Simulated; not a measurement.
# Zn2W2O8, r2SCAN: a self-consistent calculation at fixed positions

Program: an electronic-structure code (development build), plane waves with its own PAW datasets. The cell is strained, with displaced atoms. It was generated, and needn't be a real material.

## Input

Lengths are in Å, energies in eV and positions fractional. Keys for the starting density, mixing and convergence are left out.

```yaml
crystal:
  lattice:
    - [4.74641091, 0.02585078, -0.0125535]
    - [0.03150937, 5.75713369, -0.03583022]
    - [-0.06818637, -0.03115871, 4.87311731]
  atoms:
    - { symbol: Zn, position: [0.49802668, 0.68742537, 0.27806366] }
    - { symbol: Zn, position: [0.49577769, 0.30630426, 0.75186227] }
    - { symbol: W, position: [0.00054011, 0.19519299, 0.2529505] }
    - { symbol: W, position: [0.00700252, 0.83226554, 0.74746737] }
    - { symbol: O, position: [0.24388084, 0.35855339, 0.39032704] }
    - { symbol: O, position: [0.76191908, 0.35224475, 0.12728007] }
    - { symbol: O, position: [0.75456908, 0.64154429, 0.59449764] }
    - { symbol: O, position: [0.25222276, 0.64941797, 0.88716583] }
    - { symbol: O, position: [0.19196691, 0.89422925, 0.46664429] }
    - { symbol: O, position: [0.78888779, 0.90893745, 0.01295624] }
    - { symbol: O, position: [0.801248, 0.11839378, 0.54766537] }
    - { symbol: O, position: [0.16996757, 0.10831346, 0.96910755] }
kpoints:
  mp_grid: { grid: [4, 3, 4], shift: [0.0, 0.0, 0.5] }
magnetization:
  spin_polarized: false
scf:
  occupations: { method: fermi_dirac }
  lower_state_search: "off"
hamiltonian:
  pseudopotentials: { kind: paw }
  xc: r2scan
basis:
  ecutwfc: 500
```

## Result

- Free energy: -31993.2813 eV per cell, -2666.1068 eV per atom (its zero depends on the PAW datasets)
- Energy extrapolated to zero smearing: -31993.2813 eV per cell
- Valence electrons: 100
- k-points at the start of the run: 24
- Spin: not polarised

Electrons near each atom are the smooth valence density's integral over a sphere (radii in Å: Zn 1.40, W 1.40, O 0.95). The spheres may overlap, only waves up to 11 Å⁻¹ are summed, and the values aren't ionic charges.

| Atom | Electrons |
|---|---|
| Zn 1 | 11.15 |
| Zn 2 | 11.02 |
| W 3 | 15.93 |
| W 4 | 15.10 |
| O 5 | 6.03 |
| O 6 | 6.13 |
| O 7 | 5.85 |
| O 8 | 5.89 |
| O 9 | 6.04 |
| O 10 | 5.96 |
| O 11 | 5.94 |
| O 12 | 6.07 |

Long-wave Fourier components of the smooth valence density, as its integral over the cell times exp(-iG·r), in electrons:

| h k l | d, Å | Re | Im |
|---|---|---|---|
| 0 1 0 | 5.756 | 5.54 | -1.69 |
| 0 0 1 | 4.873 | -2.60 | 0.49 |
| 1 0 0 | 4.746 | 8.68 | -0.20 |
| 0 1 -1 | 3.742 | 8.43 | -4.43 |
| 0 1 1 | 3.696 | -4.60 | 1.11 |
| 1 1 0 | 3.681 | 20.0 | -1.35 |
| 1 -1 0 | 3.643 | 17.6 | 2.18 |
| 1 0 -1 | 3.428 | 1.28 | 0.04 |
| 1 0 1 | 3.372 | 1.58 | -0.10 |
| 1 1 -1 | 2.967 | 28.9 | 0.25 |
| 1 -1 -1 | 2.924 | -27.3 | -0.50 |
| 1 -1 1 | 2.911 | 25.4 | 1.95 |
| 1 1 1 | 2.908 | -27.7 | 3.03 |
| 0 2 0 | 2.878 | -21.2 | 0.61 |

This state isn't known to be the ground state.
